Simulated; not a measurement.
# HNaSe2, a composed functional: a self-consistent calculation at fixed positions

Program: an electronic-structure code (development build), plane waves with its own PAW datasets. The cell is a known structure type with other elements put in, at an estimated volume. It was generated, and needn't be a real material.

## Input

Lengths are in Å, energies in eV and positions fractional. Keys for the starting density, mixing and convergence are left out.

```yaml
crystal:
  lattice:
    - [0.0, -1.844701, 3.051038]
    - [0.91677, -3.445478, 0.0]
    - [6.932916, 0.0, 0.0]
  atoms:
    - { symbol: H, position: [0.0, 0.0, 0.0] }
    - { symbol: Na, position: [0.5, 0.0, 0.5] }
    - { symbol: Se, position: [0.264, 0.472, 0.792] }
    - { symbol: Se, position: [0.736, 0.528, 0.208] }
kpoints:
  mp_grid: { grid: [6, 6, 3], shift: [0.0, 0.0, 0.5] }
magnetization:
  spin_polarized: false
scf:
  occupations: { method: gaussian, width: 0.1444 }
  lower_state_search: "off"
hamiltonian:
  pseudopotentials: { kind: paw }
  xc: { exchange: rpw86, correlation: pbe }
basis:
  ecutwfc: 420
```

## Result

- Free energy: -12514.8779 eV per cell, -3128.7195 eV per atom (its zero depends on the PAW datasets)
- Energy extrapolated to zero smearing: -12514.8632 eV per cell
- Valence electrons: 42
- k-points at the start of the run: 34
- Spin: not polarised

Electrons near each atom are the smooth valence density's integral over a sphere (radii in Å: H 0.66, Na 1.40, Se 1.40). The spheres may overlap, only waves up to 11 Å⁻¹ are summed, and the values aren't ionic charges.

| Atom | Electrons |
|---|---|
| H 1 | 0.42 |
| Na 2 | 8.42 |
| Se 3 | 14.73 |
| Se 4 | 14.73 |

Long-wave Fourier components of the smooth valence density, as its integral over the cell times exp(-iG·r), in electrons:

| h k l | d, Å | Re | Im |
|---|---|---|---|
| 0 0 1 | 6.620 | 0.25 | 0.00 |
| 0 0 2 | 3.310 | -12.3 | 0.00 |
| 0 1 1 | 3.051 | -8.05 | 0.00 |
| 1 0 0 | 3.051 | -8.06 | 0.00 |
| 1 1 0 | 3.051 | -8.06 | 0.00 |
| 0 1 0 | 2.949 | -14.0 | 0.00 |
| 1 0 -1 | 2.949 | -14.0 | 0.00 |
| 1 1 1 | 2.949 | -14.0 | 0.00 |
| 0 1 2 | 2.622 | 25.2 | 0.00 |
| 1 0 1 | 2.622 | 25.3 | 0.00 |
| 1 1 -1 | 2.622 | 25.3 | 0.00 |
| 0 1 -1 | 2.438 | -13.5 | 0.00 |
| 1 0 -2 | 2.438 | -13.5 | 0.00 |
| 1 1 2 | 2.438 | -13.5 | 0.00 |

This state isn't known to be the ground state.
